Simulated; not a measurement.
# Sc2Ru2As2S2, r2SCAN with spin-orbit coupling: a self-consistent calculation at fixed positions

Program: an electronic-structure code (development build), plane waves with its own PAW datasets. The cell is a known structure type with other elements put in, at an estimated volume. It was generated, and needn't be a real material.

## Input

Lengths are in Å, energies in eV and positions fractional. Keys for the starting density, mixing and convergence are left out.

```yaml
crystal:
  lattice:
    - [4.10566, 0.0, 0.0]
    - [0.0, 4.10566, 0.0]
    - [0.0, 0.0, 8.231943]
  atoms:
    - { symbol: Sc, position: [0.25, 0.25, 0.13338] }
    - { symbol: Sc, position: [0.75, 0.75, 0.86662] }
    - { symbol: Ru, position: [0.75, 0.25, 0.5], spin: 2, spin_axis: [0.0, 0.0, 1.0] }
    - { symbol: Ru, position: [0.25, 0.75, 0.5], spin: 2, spin_axis: [0.0, 0.0, 1.0] }
    - { symbol: As, position: [0.25, 0.25, 0.6664] }
    - { symbol: As, position: [0.75, 0.75, 0.3336] }
    - { symbol: S, position: [0.75, 0.25, 0.0] }
    - { symbol: S, position: [0.25, 0.75, 0.0] }
kpoints:
  mp_grid: { grid: [5, 5, 3], shift: [0.0, 0.0, 0.5] }
magnetization:
  noncollinear: true
  spin_orbit: true
scf:
  occupations: { method: fermi_dirac, width: 0.0215 }
hamiltonian:
  pseudopotentials: { kind: paw_fr }
  xc: r2scan
basis:
  ecutwfc: 500
```

## Result

- Free energy: -27589.0462 eV per cell, -3448.6308 eV per atom (its zero depends on the PAW datasets)
- Energy extrapolated to zero smearing: -27589.0431 eV per cell
- Valence electrons: 96
- k-points at the start of the run: 12
- Spin: spinor wavefunctions
- Total spin moment of the cell: about (0.0, 0.0, 0.1) μB

Electrons near each atom are the smooth valence density's integral over a sphere (radii in Å: Sc 1.40, Ru 1.40, As 1.40, S 1.32). The spheres may overlap, only waves up to 11 Å⁻¹ are summed, and the values aren't ionic charges. The spin moments are the program's own, under a smooth weight round each atom that overlaps its neighbours', so an atom can show some of a neighbour's spin and they needn't add up to the total.

| Atom | Electrons | Spin moment (x, y, z), μB |
|---|---|---|
| Sc 1 | 9.98 | 0.00, 0.00, 0.00 |
| Sc 2 | 9.98 | 0.00, 0.00, 0.00 |
| Ru 3 | 15.28 | 0.00, 0.00, 0.02 |
| Ru 4 | 15.28 | 0.00, 0.00, 0.02 |
| As 5 | 14.39 | 0.00, 0.00, 0.00 |
| As 6 | 14.39 | 0.00, 0.00, 0.00 |
| S 7 | 5.86 | 0.00, 0.00, 0.00 |
| S 8 | 5.86 | 0.00, 0.00, 0.00 |

Long-wave Fourier components of the smooth valence density, as its integral over the cell times exp(-iG·r), in electrons:

| h k l | d, Å | Re | Im |
|---|---|---|---|
| 0 0 1 | 8.232 | -19.8 | 0.00 |
| 0 0 2 | 4.116 | 18.8 | 0.00 |
| 0 1 1 | 3.674 | 8.76 | 0.00 |
| 0 1 -1 | 3.674 | -8.76 | 0.00 |
| 1 0 1 | 3.674 | 8.76 | 0.00 |
| 1 0 -1 | 3.674 | -8.76 | 0.00 |
| 0 1 2 | 2.907 | -29.3 | 0.00 |
| 0 1 -2 | 2.907 | 29.3 | 0.00 |
| 1 0 2 | 2.907 | -29.3 | 0.00 |
| 1 0 -2 | 2.907 | 29.3 | 0.00 |
| 1 1 0 | 2.903 | -7.96 | 0.00 |
| 1 -1 0 | 2.903 | 7.96 | 0.00 |
| 0 0 3 | 2.744 | -3.52 | 0.00 |
| 1 1 1 | 2.738 | -11.4 | 0.00 |

This state isn't known to be the ground state.
